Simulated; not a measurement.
# Ge4Cu2Fe4, PBE with spin-orbit coupling: a self-consistent calculation at fixed positions

Program: an electronic-structure code (development build), plane waves with its own PAW datasets. The cell is strained, with displaced atoms. It was generated, and needn't be a real material.

## Input

Lengths are in Å, energies in eV and positions fractional. Keys for the starting density, mixing and convergence are left out.

```yaml
crystal:
  lattice:
    - [4.988688, 0.067544, -0.059455]
    - [0.053867, 4.073544, -0.027721]
    - [-0.080941, -0.047321, 6.877539]
  atoms:
    - { symbol: Ge, position: [0.252226, 0.495614, 0.802028] }
    - { symbol: Ge, position: [0.757869, 0.486838, 0.199011] }
    - { symbol: Cu, position: [0.011284, 0.990238, 0.994447] }
    - { symbol: Cu, position: [0.510666, 0.991909, 0.012643] }
    - { symbol: Fe, position: [0.246613, 0.51234, 0.151113] }
    - { symbol: Fe, position: [0.744791, 0.509061, 0.841021] }
    - { symbol: Fe, position: [0.994112, 0.508083, 0.49302] }
    - { symbol: Fe, position: [0.495602, 0.506208, 0.510984] }
    - { symbol: Ge, position: [0.263377, 0.007208, 0.373627] }
    - { symbol: Ge, position: [0.738744, 0.007917, 0.625577] }
kpoints:
  mp_grid: { grid: [4, 5, 3], shift: [0.0, 0.0, 0.0] }
magnetization:
  noncollinear: true
  spin_orbit: true
scf:
  occupations: { method: methfessel_paxton, width: 0.0194 }
hamiltonian:
  pseudopotentials: { kind: paw_fr }
  xc: pbe
basis:
  ecutwfc: 420
```

## Result

- Free energy: -48354.1560 eV per cell, -4835.4156 eV per atom (its zero depends on the PAW datasets)
- Energy extrapolated to zero smearing: -48354.1559 eV per cell
- Valence electrons: 158
- k-points at the start of the run: 31
- Spin: spinor wavefunctions, with every site's spin moment under 0.01 μB

Electrons near each atom are the smooth valence density's integral over a sphere (radii in Å: Ge 1.40, Cu 1.40, Fe 1.40). The spheres may overlap, only waves up to 11 Å⁻¹ are summed, and the values aren't ionic charges.

| Atom | Electrons |
|---|---|
| Ge 1 | 13.17 |
| Ge 2 | 13.16 |
| Cu 3 | 18.66 |
| Cu 4 | 18.67 |
| Fe 5 | 15.96 |
| Fe 6 | 15.97 |
| Fe 7 | 16.07 |
| Fe 8 | 16.13 |
| Ge 9 | 13.00 |
| Ge 10 | 13.03 |

Long-wave Fourier components of the smooth valence density, as its integral over the cell times exp(-iG·r), in electrons:

| h k l | d, Å | Re | Im |
|---|---|---|---|
| 0 0 1 | 6.876 | 12.9 | -0.08 |
| 1 0 0 | 4.986 | -1.59 | 0.06 |
| 1 0 -1 | 4.082 | 17.7 | -0.05 |
| 0 1 0 | 4.072 | -20.3 | 2.52 |
| 1 0 1 | 3.992 | -15.0 | -1.66 |
| 0 1 -1 | 3.524 | 20.8 | 3.33 |
| 0 1 1 | 3.484 | 20.1 | 0.50 |
| 0 0 2 | 3.438 | 29.2 | -2.33 |
| 1 1 0 | 3.196 | -0.91 | 0.20 |
| 1 -1 0 | 3.114 | -2.57 | -0.46 |
| 1 1 -1 | 2.927 | 14.1 | -2.01 |
| 1 1 1 | 2.870 | -11.3 | 2.98 |
| 1 0 -2 | 2.862 | -9.33 | -5.71 |
| 1 -1 -1 | 2.841 | 13.2 | -5.03 |

A later search on this cell and these settings reached a state 50 meV per atom lower, so the state above isn't the ground state.
